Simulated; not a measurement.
# In2Ge2O7, a composed functional: a self-consistent calculation at fixed positions

Program: an electronic-structure code (development build), plane waves with its own PAW datasets. The cell is disordered. It was generated, and needn't be a real material.

## Input

Lengths are in Å, energies in eV and positions fractional. Keys for the starting density, mixing and convergence are left out.

```yaml
crystal:
  lattice:
    - [5.884915, 0.110428, 0.365379]
    - [-0.065546, 5.475651, 0.537959]
    - [0.176479, -0.105691, 4.939201]
  atoms:
    - { symbol: In, position: [0.49558, 0.546617, 0.58308] }
    - { symbol: In, position: [0.570808, 0.202863, 0.099925] }
    - { symbol: Ge, position: [0.899462, 0.851878, 0.618358] }
    - { symbol: Ge, position: [0.299174, 0.755319, 0.084371] }
    - { symbol: O, position: [0.695087, 0.646664, 0.004145] }
    - { symbol: O, position: [0.910958, 0.890272, 0.123067] }
    - { symbol: O, position: [0.541896, 0.071391, 0.613785] }
    - { symbol: O, position: [0.103117, 0.366605, 0.769983] }
    - { symbol: O, position: [0.880675, 0.537921, 0.303886] }
    - { symbol: O, position: [0.241155, 0.037437, 0.433772] }
    - { symbol: O, position: [0.176787, 0.383785, 0.340126] }
kpoints:
  mp_grid: { grid: [3, 4, 4], shift: [0.0, 0.0, 0.0] }
magnetization:
  spin_polarized: false
scf:
  occupations: { method: fermi_dirac, width: 0.0182 }
  lower_state_search: "off"
hamiltonian:
  pseudopotentials: { kind: paw }
  xc: { exchange: { slater: 0.29, pbe: 0.71 }, correlation: lda }
basis:
  ecutwfc: 420
```

## Result

- Free energy: -23752.4130 eV per cell, -2159.3103 eV per atom (its zero depends on the PAW datasets)
- Energy extrapolated to zero smearing: -23752.4075 eV per cell
- Valence electrons: 96
- k-points at the start of the run: 26
- Spin: not polarised

Electrons near each atom are the smooth valence density's integral over a sphere (radii in Å: In 1.40, Ge 1.40, O 0.95). The spheres may overlap, only waves up to 11 Å⁻¹ are summed, and the values aren't ionic charges.

| Atom | Electrons |
|---|---|
| In 1 | 11.25 |
| In 2 | 11.18 |
| Ge 3 | 12.35 |
| Ge 4 | 12.47 |
| O 5 | 5.41 |
| O 6 | 5.38 |
| O 7 | 5.40 |
| O 8 | 5.27 |
| O 9 | 5.30 |
| O 10 | 5.34 |
| O 11 | 5.29 |

Long-wave Fourier components of the smooth valence density, as its integral over the cell times exp(-iG·r), in electrons:

| h k l | d, Å | Re | Im |
|---|---|---|---|
| 1 0 0 | 5.869 | -5.68 | -0.56 |
| 0 1 0 | 5.486 | -1.28 | 12.3 |
| 0 0 1 | 4.906 | -2.74 | -5.48 |
| 1 1 0 | 4.019 | 0.69 | 11.2 |
| 1 -1 0 | 3.997 | 6.85 | -6.29 |
| 1 0 1 | 3.957 | -10.7 | 1.09 |
| 0 1 1 | 3.802 | -1.27 | 4.58 |
| 1 0 -1 | 3.597 | 0.46 | 0.42 |
| 0 1 -1 | 3.528 | 1.29 | 2.53 |
| 1 1 1 | 3.312 | 3.88 | -2.95 |
| 1 -1 1 | 3.116 | -22.9 | 12.1 |
| 1 -1 -1 | 3.082 | -8.41 | -11.9 |
| 1 1 -1 | 2.939 | 10.3 | 0.42 |
| 2 0 0 | 2.935 | 4.13 | 4.37 |

This state isn't known to be the ground state.
